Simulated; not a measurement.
# Te2La2S2, a composed functional: a self-consistent calculation at fixed positions

Program: an electronic-structure code (development build), plane waves with its own PAW datasets. The cell is a known structure type with other elements put in, then strained and with its atoms displaced. It was generated, and needn't be a real material.

## Input

Lengths are in Å, energies in eV and positions fractional. Keys for the starting density, mixing and convergence are left out.

```yaml
crystal:
  lattice:
    - [4.438267, -0.008549, 0.056467]
    - [-0.008549, 4.438112, 0.018105]
    - [0.09742, 0.031236, 7.854962]
  atoms:
    - { symbol: Te, position: [0.727553, 0.257142, 0.992384] }
    - { symbol: Te, position: [0.249604, 0.730423, 0.980729] }
    - { symbol: La, position: [0.280457, 0.222674, 0.227319] }
    - { symbol: La, position: [0.763042, 0.761837, 0.768428] }
    - { symbol: S, position: [0.240777, 0.263435, 0.647607] }
    - { symbol: S, position: [0.724349, 0.75508, 0.352644] }
kpoints:
  mp_grid: { grid: [4, 4, 3], shift: [0.0, 0.0, 0.5] }
magnetization:
  spin_polarized: false
scf:
  occupations: { method: fermi_dirac, width: 0.051 }
  lower_state_search: "off"
hamiltonian:
  pseudopotentials: { kind: paw }
  xc: { exchange: rpbe, correlation: vwn5 }
basis:
  ecutwfc: 420
```

## Result

- Free energy: -28595.6210 eV per cell, -4765.9368 eV per atom (its zero depends on the PAW datasets)
- Energy extrapolated to zero smearing: -28595.6073 eV per cell
- Valence electrons: 66
- k-points at the start of the run: 26
- Spin: not polarised

Electrons near each atom are the smooth valence density's integral over a sphere (radii in Å: Te 1.40, La 1.40, S 1.32). The spheres may overlap, only waves up to 11 Å⁻¹ are summed, and the values aren't ionic charges.

| Atom | Electrons |
|---|---|
| Te 1 | 14.57 |
| Te 2 | 14.55 |
| La 3 | 8.38 |
| La 4 | 8.48 |
| S 5 | 5.25 |
| S 6 | 5.25 |

Long-wave Fourier components of the smooth valence density, as its integral over the cell times exp(-iG·r), in electrons:

| h k l | d, Å | Re | Im |
|---|---|---|---|
| 0 0 1 | 7.853 | 24.9 | 2.51 |
| 0 1 0 | 4.438 | -0.63 | 0.08 |
| 1 0 0 | 4.437 | -2.87 | -0.01 |
| 0 0 2 | 3.926 | 9.13 | 3.56 |
| 1 0 1 | 3.905 | -5.91 | 2.07 |
| 0 1 1 | 3.877 | -7.63 | -1.38 |
| 0 1 -1 | 3.850 | 4.45 | 0.83 |
| 1 0 -1 | 3.822 | 2.88 | -2.29 |
| 1 -1 0 | 3.144 | -5.31 | -1.27 |
| 1 1 0 | 3.132 | 5.15 | 2.65 |
| 1 0 2 | 2.978 | -6.73 | -0.33 |
| 0 1 2 | 2.953 | -10.9 | -0.53 |
| 1 1 1 | 2.933 | 19.4 | 3.87 |
| 1 -1 1 | 2.931 | -21.6 | -2.62 |

This state isn't known to be the ground state.
